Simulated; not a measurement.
# Ba2H2Br2, a composed functional: a self-consistent calculation at fixed positions

Program: an electronic-structure code (development build), plane waves with its own PAW datasets. The cell is strained, with displaced atoms. It was generated, and needn't be a real material.

## Input

Lengths are in Å, energies in eV and positions fractional. Keys for the starting density, mixing and convergence are left out.

```yaml
crystal:
  lattice:
    - [4.529076, 0.036587, -0.120988]
    - [0.036587, 4.54595, -0.004217]
    - [-0.196911, -0.006864, 7.256435]
  atoms:
    - { symbol: Ba, position: [0.993597, 0.499387, 0.17847] }
    - { symbol: Ba, position: [0.502901, 0.004005, 0.82039] }
    - { symbol: H, position: [0.998481, 0.005507, 0.987357] }
    - { symbol: H, position: [0.487256, 0.504891, 0.002626] }
    - { symbol: Br, position: [0.005667, 0.49735, 0.661396] }
    - { symbol: Br, position: [0.510431, 0.013613, 0.315311] }
kpoints:
  mp_grid: { grid: [4, 4, 3], shift: [0.0, 0.5, 0.5] }
magnetization:
  spin_polarized: false
scf:
  occupations: { method: cold, width: 0.0235 }
  lower_state_search: "off"
hamiltonian:
  pseudopotentials: { kind: paw }
  xc: { exchange: { slater: 0.5, rpw86: 0.5 }, correlation: pbesol }
basis:
  ecutwfc: 420
```

## Result

- Free energy: -17267.6858 eV per cell, -2877.9476 eV per atom (its zero depends on the PAW datasets)
- Energy extrapolated to zero smearing: -17267.6858 eV per cell
- Valence electrons: 36
- k-points at the start of the run: 24
- Spin: not polarised

Electrons near each atom are the smooth valence density's integral over a sphere (radii in Å: Ba 1.40, H 0.66, Br 1.40). The spheres may overlap, only waves up to 11 Å⁻¹ are summed, and the values aren't ionic charges.

| Atom | Electrons |
|---|---|
| Ba 1 | 7.34 |
| Ba 2 | 7.34 |
| H 3 | 0.64 |
| H 4 | 0.64 |
| Br 5 | 6.06 |
| Br 6 | 6.07 |

Long-wave Fourier components of the smooth valence density, as the integral over the cell of the density times exp(-iG·r), in electrons:

| h k l | d, Å | Re | Im |
|---|---|---|---|
| 0 0 1 | 7.249 | 3.31 | -0.32 |
| 0 1 0 | 4.545 | -0.02 | -0.67 |
| 1 0 0 | 4.524 | 0.01 | 0.41 |
| 1 0 -1 | 3.934 | -1.02 | 1.61 |
| 0 1 -1 | 3.853 | 0.68 | -1.61 |
| 0 1 1 | 3.849 | 0.34 | 1.84 |
| 1 0 1 | 3.748 | -0.03 | -1.45 |
| 0 0 2 | 3.624 | -8.27 | -0.57 |
| 1 1 0 | 3.232 | -12.5 | 0.57 |
| 1 -1 0 | 3.181 | -12.2 | 0.07 |
| 1 1 -1 | 2.996 | 1.25 | -0.39 |
| 1 -1 -1 | 2.953 | 1.58 | -0.23 |
| 1 1 1 | 2.910 | 1.38 | 0.03 |
| 1 0 -2 | 2.906 | 0.84 | 9.02 |

This state isn't known to be the ground state.
